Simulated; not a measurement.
# Pr2C2O6, r2SCAN +U: a self-consistent calculation at fixed positions

Program: an electronic-structure code (development build), plane waves with its own PAW datasets. The cell is a known structure type with other elements put in, at an estimated volume. It was generated, and needn't be a real material.

## Input

Lengths are in Å, energies in eV and positions fractional. Keys for the starting density, mixing and convergence are left out.

```yaml
crystal:
  lattice:
    - [2.181124, -4.893146, 0.0]
    - [0.0, 2.93269, -4.483252]
    - [6.579213, 0.0, 0.0]
  atoms:
    - { symbol: Pr, position: [0.0, 0.0, 0.0] }
    - { symbol: Pr, position: [0.0, 0.5, 0.5] }
    - { symbol: C, position: [0.5, 0.75, 0.75] }
    - { symbol: C, position: [0.5, 0.25, 0.25] }
    - { symbol: O, position: [0.986, 0.75, 0.75] }
    - { symbol: O, position: [0.5, 0.236, 0.75] }
    - { symbol: O, position: [0.014, 0.264, 0.75] }
    - { symbol: O, position: [0.014, 0.25, 0.25] }
    - { symbol: O, position: [0.5, 0.764, 0.25] }
    - { symbol: O, position: [0.986, 0.736, 0.25] }
kpoints:
  mp_grid: { grid: [5, 4, 3], shift: [0.5, 0.0, 0.0] }
magnetization:
  spin_polarized: false
scf:
  occupations: { method: gaussian, width: 0.1902 }
hamiltonian:
  pseudopotentials: { kind: paw }
  xc: r2scan
  hubbard:
    projectors: all-electron-ortho-atomic
    sites: [{ species: C, l: p, u_eff: 1.36 }]
basis:
  ecutwfc: 500
```

## Result

- Free energy: -17795.4222 eV per cell, -1779.5422 eV per atom (its zero depends on the PAW datasets)
- Energy extrapolated to zero smearing: -17795.3405 eV per cell
- Valence electrons: 70
- k-points at the start of the run: 31
- Spin: not polarised

Electrons near each atom are the smooth valence density's integral over a sphere (radii in Å: Pr 1.40, C 1.06, O 0.95). The spheres may overlap, only waves up to 11 Å⁻¹ are summed, and the values aren't ionic charges.

| Atom | Electrons |
|---|---|
| Pr 1 | 10.92 |
| Pr 2 | 10.92 |
| C 3 | 2.73 |
| C 4 | 2.73 |
| O 5 | 5.61 |
| O 6 | 5.61 |
| O 7 | 5.61 |
| O 8 | 5.61 |
| O 9 | 5.61 |
| O 10 | 5.61 |

Eigenvalues of the Hubbard occupation matrices (for one spin):

- C 3 2p: 0.19 0.19 0.52
- C 4 2p: 0.19 0.19 0.52

Long-wave Fourier components of the smooth valence density, as its integral over the cell times exp(-iG·r), in electrons:

| h k l | d, Å | Re | Im |
|---|---|---|---|
| 0 1 1 | 4.095 | 20.6 | 0.00 |
| 1 0 0 | 4.095 | 20.6 | 0.00 |
| 1 -1 1 | 4.095 | 20.6 | 0.00 |
| 0 1 -1 | 3.175 | 6.63 | 0.00 |
| 1 -1 -1 | 3.175 | 6.62 | 0.00 |
| 1 0 2 | 3.175 | 6.63 | 0.00 |
| 0 0 2 | 2.903 | -19.3 | 0.00 |
| 1 -2 0 | 2.679 | 4.54 | 0.00 |
| 1 1 1 | 2.679 | 4.54 | 0.00 |
| 2 -1 1 | 2.679 | 4.54 | 0.00 |
| 1 1 0 | 2.432 | -2.68 | 0.00 |
| 1 -2 1 | 2.432 | 2.68 | 0.00 |
| 1 1 2 | 2.432 | 2.68 | 0.00 |
| 1 -2 -1 | 2.432 | -2.68 | 0.00 |

This state isn't known to be the ground state.
